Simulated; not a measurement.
# SnMnF5, PBE: a self-consistent calculation at fixed positions

Program: an electronic-structure code (development build), plane waves with its own PAW datasets. The cell is a crystal's, with a point defect. It was generated, and needn't be a real material.

## Input

Lengths are in Å, energies in eV and positions fractional. Keys for the starting density, mixing and convergence are left out.

```yaml
crystal:
  lattice:
    - [2.813511, 4.887904, 0.059041]
    - [-2.603638, 4.766733, -0.022153]
    - [0.000761, -3.199663, 4.608279]
  atoms:
    - { symbol: Sn, position: [0.060565, 0.979379, 0.008389], spin: 0.0 }
    - { symbol: Mn, position: [0.525176, 0.49144, 0.484535], spin: 4.5 }
    - { symbol: F, position: [0.383461, 0.808965, 0.172974], spin: 0.0 }
    - { symbol: F, position: [0.025088, 0.381429, 0.213117], spin: 0.0 }
    - { symbol: F, position: [0.783908, 0.017342, 0.225006], spin: 0.0 }
    - { symbol: F, position: [0.958012, 0.548881, 0.715963], spin: 0.0 }
    - { symbol: F, position: [0.213959, 0.981158, 0.749034], spin: 0.0 }
kpoints:
  mp_grid: { grid: [4, 4, 4], shift: [0.0, 0.5, 0.5] }
magnetization:
  spin_polarized: true
scf:
  occupations: { method: fermi_dirac, width: 0.0144 }
hamiltonian:
  pseudopotentials: { kind: paw }
  xc: pbe
total_charge: 1
basis:
  ecutwfc: 420
```

## Result

- Free energy: -13965.2867 eV per cell, -1995.0410 eV per atom (its zero depends on the PAW datasets)
- Energy extrapolated to zero smearing: -13965.2867 eV per cell
- Valence electrons: 63
- k-points at the start of the run: 32
- Spin: collinear
- Total spin moment of the cell: about 5.0 μB

Electrons near each atom are the smooth valence density's integral over a sphere (radii in Å: Sn 1.40, Mn 1.40, F 0.96). The spheres may overlap, only waves up to 11 Å⁻¹ are summed, and the values aren't ionic charges. The spin moments are the program's own, from other spheres that don't overlap.

| Atom | Electrons | Spin moment, μB |
|---|---|---|
| Sn 1 | 13.72 | 0.00 |
| Mn 2 | 13.29 | 4.35 |
| F 3 | 7.00 | 0.01 |
| F 4 | 6.72 | 0.01 |
| F 5 | 6.58 | 0.02 |
| F 6 | 6.59 | 0.03 |
| F 7 | 6.64 | 0.01 |

Long-wave Fourier components of the smooth valence density, as its integral over the cell times exp(-iG·r), in electrons:

| h k l | d, Å | Re | Im |
|---|---|---|---|
| 0 0 1 | 4.619 | 2.30 | -7.31 |
| 1 0 0 | 4.588 | 8.22 | -5.47 |
| 1 1 -1 | 4.546 | -3.42 | 0.72 |
| 0 1 0 | 4.365 | 2.25 | 4.27 |
| 1 1 0 | 3.971 | 15.6 | -12.5 |
| 1 0 -1 | 3.897 | 12.4 | -11.5 |
| 0 1 -1 | 3.892 | 25.2 | 5.65 |
| 1 0 1 | 2.852 | 20.4 | -1.66 |
| 2 1 -1 | 2.819 | 6.03 | -10.3 |
| 1 1 -2 | 2.805 | 25.1 | -0.60 |
| 0 1 1 | 2.745 | 17.0 | 0.30 |
| 1 2 -1 | 2.713 | 3.15 | 1.20 |
| 1 -1 0 | 2.706 | 4.87 | -2.07 |
| 2 1 0 | 2.430 | -24.6 | -2.66 |

This state isn't known to be the ground state.
